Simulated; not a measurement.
# Au2Rb2Se2, r2SCAN: a self-consistent calculation at fixed positions

Program: an electronic-structure code (development build), plane waves with its own PAW datasets. The cell is a known structure type with other elements put in, at an estimated volume, with no exact symmetry. It was generated, and needn't be a real material.

## Input

Lengths are in Å, energies in eV and positions fractional. Keys for the starting density, mixing and convergence are left out.

```yaml
crystal:
  lattice:
    - [3.54136034, 4.14142117, 0.01813192]
    - [3.29231887, -3.93870965, -0.03216098]
    - [0.01395068, -0.04070801, -6.69466554]
  atoms:
    - { symbol: Au, position: [0.998762, 0.980331, 0.94987] }
    - { symbol: Au, position: [0.012247, 0.003433, 0.515309] }
    - { symbol: Rb, position: [0.384779, 0.646601, 0.762806] }
    - { symbol: Rb, position: [0.60262, 0.349091, 0.255009] }
    - { symbol: Se, position: [0.799279, 0.196137, 0.731665] }
    - { symbol: Se, position: [0.189791, 0.798565, 0.25496] }
kpoints:
  mp_grid: { grid: [4, 4, 3], shift: [0.0, 0.5, 0.5] }
magnetization:
  spin_polarized: false
scf:
  occupations: { method: fermi_dirac }
  lower_state_search: "off"
hamiltonian:
  pseudopotentials: { kind: paw }
  xc: r2scan
basis:
  ecutwfc: 500
```

## Result

- Free energy: -43843.2607 eV per cell, -7307.2101 eV per atom (its zero depends on the PAW datasets)
- Energy extrapolated to zero smearing: -43843.2607 eV per cell
- Valence electrons: 88
- k-points at the start of the run: 24
- Spin: not polarised

Electrons near each atom are the smooth valence density's integral over a sphere (radii in Å: Au 1.40, Rb 1.40, Se 1.40). The spheres may overlap, only waves up to 11 Å⁻¹ are summed, and the values aren't ionic charges.

| Atom | Electrons |
|---|---|
| Au 1 | 18.08 |
| Au 2 | 18.17 |
| Rb 3 | 7.48 |
| Rb 4 | 7.46 |
| Se 5 | 15.67 |
| Se 6 | 15.23 |

Long-wave Fourier components of the smooth valence density, as the integral over the cell of the density times exp(-iG·r), in electrons:

| h k l | d, Å | Re | Im |
|---|---|---|---|
| 0 0 1 | 6.694 | -2.56 | 6.79 |
| 1 0 0 | 5.373 | 31.5 | -1.24 |
| 0 1 0 | 5.062 | 32.7 | 1.68 |
| 1 0 -1 | 4.200 | 15.6 | -5.62 |
| 1 0 1 | 4.181 | -18.4 | 5.16 |
| 0 1 1 | 4.060 | 13.1 | 9.62 |
| 1 -1 0 | 4.034 | 7.83 | -2.83 |
| 0 1 -1 | 4.016 | -16.1 | -2.56 |
| 1 -1 -1 | 3.475 | 24.5 | -5.62 |
| 1 -1 1 | 3.436 | -22.9 | 4.06 |
| 1 1 0 | 3.412 | 58.3 | 2.10 |
| 0 0 2 | 3.347 | -9.65 | 4.23 |
| 1 1 1 | 3.046 | 0.24 | 7.30 |
| 1 1 -1 | 3.034 | -4.11 | -2.39 |

This state isn't known to be the ground state.
